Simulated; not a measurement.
# Cd2Mn4S8, revPBE: a self-consistent calculation at fixed positions

Program: an electronic-structure code (development build), plane waves with its own PAW datasets. The cell is a known structure type with other elements put in, then strained and with its atoms displaced. It was generated, and needn't be a real material.

## Input

Lengths are in Å, energies in eV and positions fractional. Keys for the starting density, mixing and convergence are left out.

```yaml
crystal:
  lattice:
    - [0.037831, 7.109918, 0.00348]
    - [7.006626, 0.037831, -0.037734]
    - [3.552682, 3.571066, -5.623971]
  atoms:
    - { symbol: Cd, position: [0.993073, 0.005061, 0.997676] }
    - { symbol: Cd, position: [0.758314, 0.241794, 0.511378] }
    - { symbol: Mn, position: [0.880181, 0.629898, 0.7552] }
    - { symbol: Mn, position: [0.377724, 0.618386, 0.264772] }
    - { symbol: Mn, position: [0.383858, 0.651316, 0.73988] }
    - { symbol: Mn, position: [0.363754, 0.130148, 0.255056] }
    - { symbol: S, position: [0.619931, 0.414471, 0.201275] }
    - { symbol: S, position: [0.131143, 0.417916, 0.711771] }
    - { symbol: S, position: [0.144703, 0.385432, 0.249014] }
    - { symbol: S, position: [0.136532, 0.853293, 0.729182] }
    - { symbol: S, position: [0.156939, 0.881184, 0.261184] }
    - { symbol: S, position: [0.599191, 0.403182, 0.771715] }
    - { symbol: S, position: [0.576858, 0.863759, 0.272475] }
    - { symbol: S, position: [0.611019, 0.844243, 0.75523] }
kpoints:
  mp_grid: { grid: [3, 3, 3], shift: [0.5, 0.5, 0.5] }
magnetization:
  spin_polarized: false
scf:
  occupations: { method: gaussian, width: 0.03 }
  lower_state_search: "off"
hamiltonian:
  pseudopotentials: { kind: paw }
  xc: revpbe
basis:
  ecutwfc: 420
```

## Result

- Free energy: -39367.5504 eV per cell, -2811.9679 eV per atom (its zero depends on the PAW datasets)
- Energy extrapolated to zero smearing: -39367.5434 eV per cell
- Valence electrons: 148
- k-points at the start of the run: 14
- Spin: not polarised

Electrons near each atom are the smooth valence density's integral over a sphere (radii in Å: Cd 1.40, Mn 1.40, S 1.32). The spheres may overlap, only waves up to 11 Å⁻¹ are summed, and the values aren't ionic charges.

| Atom | Electrons |
|---|---|
| Cd 1 | 18.79 |
| Cd 2 | 18.89 |
| Mn 3 | 14.49 |
| Mn 4 | 14.58 |
| Mn 5 | 14.61 |
| Mn 6 | 14.47 |
| S 7 | 5.35 |
| S 8 | 5.35 |
| S 9 | 5.38 |
| S 10 | 5.42 |
| S 11 | 5.34 |
| S 12 | 5.32 |
| S 13 | 5.37 |
| S 14 | 5.44 |

Long-wave Fourier components of the smooth valence density, as its integral over the cell times exp(-iG·r), in electrons:

| h k l | d, Å | Re | Im |
|---|---|---|---|
| 1 0 0 | 6.007 | -3.43 | -4.40 |
| 1 0 1 | 6.002 | -5.87 | 7.19 |
| 0 1 1 | 5.971 | -5.79 | -3.06 |
| 0 1 0 | 5.913 | -2.75 | 5.74 |
| 0 0 1 | 5.607 | -2.51 | 1.58 |
| 1 1 1 | 5.017 | -0.71 | 1.66 |
| 1 -1 0 | 4.964 | 0.45 | 3.29 |
| 1 1 2 | 3.752 | 30.9 | 0.55 |
| 1 -1 -1 | 3.732 | 30.9 | -0.48 |
| 1 1 0 | 3.726 | 30.4 | -3.80 |
| 1 -1 1 | 3.701 | 30.9 | -7.99 |
| 2 0 1 | 3.555 | 30.1 | 1.61 |
| 0 2 1 | 3.503 | 29.8 | -4.55 |
| 0 1 2 | 3.313 | 27.0 | -31.4 |

This state isn't known to be the ground state.
